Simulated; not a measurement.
# STh, PBE: a self-consistent calculation at fixed positions

Program: an electronic-structure code (development build), plane waves with its own PAW datasets. The cell matches entry 1538652 of the Crystallography Open Database, at 1.001 times its volume per atom.

## Input

Lengths are in Å, energies in eV and positions fractional. Keys for the starting density, mixing and convergence are left out.

```yaml
crystal:
  lattice:
    - [0.0, 2.836081, 2.836081]
    - [2.836081, 0.0, 2.836081]
    - [2.836081, 2.836081, 0.0]
  atoms:
    - { symbol: S, position: [0.0, 0.0, 0.0] }
    - { symbol: Th, position: [0.5, 0.5, 0.5] }
kpoints:
  mp_grid: { grid: [6, 6, 6], shift: [0.0, 0.0, 0.0] }
magnetization:
  spin_polarized: false
scf:
  occupations: { method: fermi_dirac }
  lower_state_search: "off"
hamiltonian:
  pseudopotentials: { kind: paw }
  xc: pbe
basis:
  ecutwfc: 420
```

## Result

- Free energy: -14139.4131 eV per cell, -7069.7066 eV per atom (its zero depends on the PAW datasets)
- Energy extrapolated to zero smearing: -14139.3792 eV per cell
- Valence electrons: 18
- k-points at the start of the run: 16
- Spin: not polarised

Electrons near each atom are the smooth valence density's integral over a sphere (radii in Å: S 1.32, Th 1.40). The spheres may overlap, only waves up to 11 Å⁻¹ are summed, and the values aren't ionic charges.

| Atom | Electrons |
|---|---|
| S 1 | 5.62 |
| Th 2 | 8.65 |

Long-wave Fourier components of the smooth valence density, as its integral over the cell times exp(-iG·r), in electrons:

| h k l | d, Å | Re | Im |
|---|---|---|---|
| 0 0 1 | 3.275 | -1.50 | 0.00 |
| 0 1 0 | 3.275 | -1.50 | 0.00 |
| 1 0 0 | 3.275 | -1.50 | 0.00 |
| 1 1 1 | 3.275 | -1.50 | 0.00 |
| 0 1 1 | 2.836 | 5.74 | 0.00 |
| 1 0 1 | 2.836 | 5.74 | 0.00 |
| 1 1 0 | 2.836 | 5.74 | 0.00 |
| 0 1 -1 | 2.005 | 1.90 | 0.00 |
| 1 0 -1 | 2.005 | 1.90 | 0.00 |
| 1 1 2 | 2.005 | 1.90 | 0.00 |
| 1 -1 0 | 2.005 | 1.90 | 0.00 |
| 1 2 1 | 2.005 | 1.90 | 0.00 |
| 2 1 1 | 2.005 | 1.90 | 0.00 |
| 0 1 2 | 1.710 | -0.05 | 0.00 |

This state isn't known to be the ground state.
